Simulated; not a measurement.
# Pb2H2O8, PBE: a self-consistent calculation at fixed positions

Program: an electronic-structure code (development build), plane waves with its own PAW datasets. The cell is a known structure type with other elements put in, then strained and with its atoms displaced. It was generated, and needn't be a real material.

## Input

Lengths are in Å, energies in eV and positions fractional. Keys for the starting density, mixing and convergence are left out.

```yaml
crystal:
  lattice:
    - [0.037421, 5.019908, 0.017035]
    - [5.288078, 0.037421, -0.036714]
    - [2.703191, 2.5099, -5.662965]
  atoms:
    - { symbol: Pb, position: [0.870994, 0.623496, 0.758197] }
    - { symbol: Pb, position: [0.11609, 0.364926, 0.261658] }
    - { symbol: H, position: [0.380111, 0.121221, 0.739137] }
    - { symbol: H, position: [0.626426, 0.881645, 0.229379] }
    - { symbol: O, position: [0.176676, 0.287781, 0.905751] }
    - { symbol: O, position: [0.784386, 0.942337, 0.411666] }
    - { symbol: O, position: [0.416945, 0.813855, 0.921622] }
    - { symbol: O, position: [0.299841, 0.653189, 0.418581] }
    - { symbol: O, position: [0.84232, 0.710007, 0.093869] }
    - { symbol: O, position: [0.200875, 0.071013, 0.5844] }
    - { symbol: O, position: [0.567931, 0.182412, 0.091995] }
    - { symbol: O, position: [0.698008, 0.338977, 0.579942] }
kpoints:
  mp_grid: { grid: [4, 4, 3], shift: [0.0, 0.0, 0.5] }
magnetization:
  spin_polarized: false
scf:
  occupations: { method: fermi_dirac }
  lower_state_search: "off"
hamiltonian:
  pseudopotentials: { kind: paw }
  xc: pbe
basis:
  ecutwfc: 420
```

## Result

- Free energy: -28357.4215 eV per cell, -2363.1185 eV per atom (its zero depends on the PAW datasets)
- Energy extrapolated to zero smearing: -28357.1288 eV per cell
- Valence electrons: 78
- k-points at the start of the run: 26
- Spin: not polarised

Electrons near each atom are the smooth valence density's integral over a sphere (radii in Å: Pb 1.40, H 0.66, O 0.95). The spheres may overlap, only waves up to 11 Å⁻¹ are summed, and the values aren't ionic charges.

| Atom | Electrons |
|---|---|
| Pb 1 | 11.68 |
| Pb 2 | 11.74 |
| H 3 | 0.38 |
| H 4 | 0.39 |
| O 5 | 5.28 |
| O 6 | 5.29 |
| O 7 | 5.28 |
| O 8 | 5.28 |
| O 9 | 5.31 |
| O 10 | 5.34 |
| O 11 | 5.30 |
| O 12 | 5.30 |

Long-wave Fourier components of the smooth valence density, as its integral over the cell times exp(-iG·r), in electrons:

| h k l | d, Å | Re | Im |
|---|---|---|---|
| 0 0 1 | 5.653 | -0.66 | -0.54 |
| 0 1 1 | 4.816 | -8.35 | 1.02 |
| 0 1 0 | 4.763 | -7.52 | -1.05 |
| 1 0 0 | 4.599 | 8.85 | -0.05 |
| 1 0 1 | 4.576 | -8.52 | -0.04 |
| 1 1 1 | 3.667 | -2.19 | 0.29 |
| 1 -1 0 | 3.614 | -0.39 | -0.11 |
| 0 1 2 | 3.090 | 3.66 | -0.92 |
| 1 1 2 | 3.083 | 17.3 | -0.86 |
| 1 1 0 | 3.070 | -16.7 | -0.41 |
| 1 -1 -1 | 3.065 | -17.1 | -2.37 |
| 0 1 -1 | 3.048 | 2.94 | 1.98 |
| 1 -1 1 | 3.025 | 16.0 | -1.05 |
| 1 0 -1 | 3.024 | 0.42 | 0.21 |

This state isn't known to be the ground state.
